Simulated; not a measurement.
# Ga4ErBaO8, a composed functional: a self-consistent calculation at fixed positions

Program: an electronic-structure code (development build), plane waves with its own PAW datasets. The cell is a known structure type with other elements put in, at an estimated volume. It was generated, and needn't be a real material.

## Input

Lengths are in Å, energies in eV and positions fractional. Keys for the starting density, mixing and convergence are left out.

```yaml
crystal:
  lattice:
    - [0.0, 0.0, 5.19029196]
    - [4.150172, -4.63033248, 2.59514648]
    - [4.150172, 4.63033248, -2.59514648]
  atoms:
    - { symbol: Ga, position: [0.6284, 0.1244, 0.4588] }
    - { symbol: Ga, position: [0.294, 0.8756, 0.5412] }
    - { symbol: Ga, position: [0.6284, 0.5412, 0.8756] }
    - { symbol: Ga, position: [0.294, 0.4588, 0.1244] }
    - { symbol: Er, position: [0.9339, 0.5, 0.5] }
    - { symbol: Ba, position: [0.0, 0.0, 0.0] }
    - { symbol: O, position: [0.2746, 0.1245, 0.4633] }
    - { symbol: O, position: [0.9358, 0.8755, 0.5367] }
    - { symbol: O, position: [0.2746, 0.5367, 0.8755] }
    - { symbol: O, position: [0.9358, 0.4633, 0.1245] }
    - { symbol: O, position: [0.4086, 0.6704, 0.3296] }
    - { symbol: O, position: [0.7494, 0.3296, 0.6704] }
    - { symbol: O, position: [0.581, 0.1872, 0.1872] }
    - { symbol: O, position: [0.581, 0.8128, 0.8128] }
kpoints:
  mp_grid: { grid: [4, 3, 3], shift: [0.0, 0.5, 0.5] }
magnetization:
  spin_polarized: false
scf:
  occupations: { method: fermi_dirac, width: 0.0146 }
  lower_state_search: "off"
hamiltonian:
  pseudopotentials: { kind: paw }
  xc:
    exchange: { pbe: { weight: 1.0, kappa: 1.259, mu: 0.1415 } }
    correlation: pbe
basis:
  ecutwfc: 420
```

## Result

- Free energy: -37357.9072 eV per cell, -2668.4219 eV per atom (its zero depends on the PAW datasets)
- Energy extrapolated to zero smearing: -37357.8667 eV per cell
- Valence electrons: 132
- k-points at the start of the run: 14
- Spin: not polarised

Electrons near each atom are the smooth valence density's integral over a sphere (radii in Å: Ga 1.40, Er 1.40, Ba 1.40, O 0.95). The spheres may overlap, only waves up to 11 Å⁻¹ are summed, and the values aren't ionic charges.

| Atom | Electrons |
|---|---|
| Ga 1 | 13.38 |
| Ga 2 | 13.38 |
| Ga 3 | 13.38 |
| Ga 4 | 13.38 |
| Er 5 | 19.99 |
| Ba 6 | 7.36 |
| O 7 | 5.74 |
| O 8 | 5.74 |
| O 9 | 5.74 |
| O 10 | 5.74 |
| O 11 | 5.75 |
| O 12 | 5.75 |
| O 13 | 5.69 |
| O 14 | 5.69 |

Long-wave Fourier components of the smooth valence density, as its integral over the cell times exp(-iG·r), in electrons:

| h k l | d, Å | Re | Im |
|---|---|---|---|
| 0 0 1 | 6.181 | -22.1 | 0.00 |
| 0 1 0 | 6.181 | -22.1 | 0.00 |
| 0 1 -1 | 4.630 | -4.17 | 0.00 |
| 1 1 -1 | 4.528 | -4.04 | 3.41 |
| 1 0 0 | 4.528 | -4.04 | 3.41 |
| 1 0 -1 | 4.401 | 1.40 | -4.04 |
| 1 1 0 | 4.401 | 1.40 | -4.04 |
| 0 1 1 | 4.150 | -28.0 | 0.00 |
| 1 1 -2 | 3.190 | -20.2 | -4.81 |
| 1 2 -1 | 3.190 | -20.2 | -4.81 |
| 1 0 1 | 3.190 | -20.2 | -4.81 |
| 1 -1 0 | 3.190 | -20.2 | -4.81 |
| 0 0 2 | 3.091 | 31.2 | 0.00 |
| 0 2 0 | 3.091 | 31.2 | 0.00 |

This state isn't known to be the ground state.
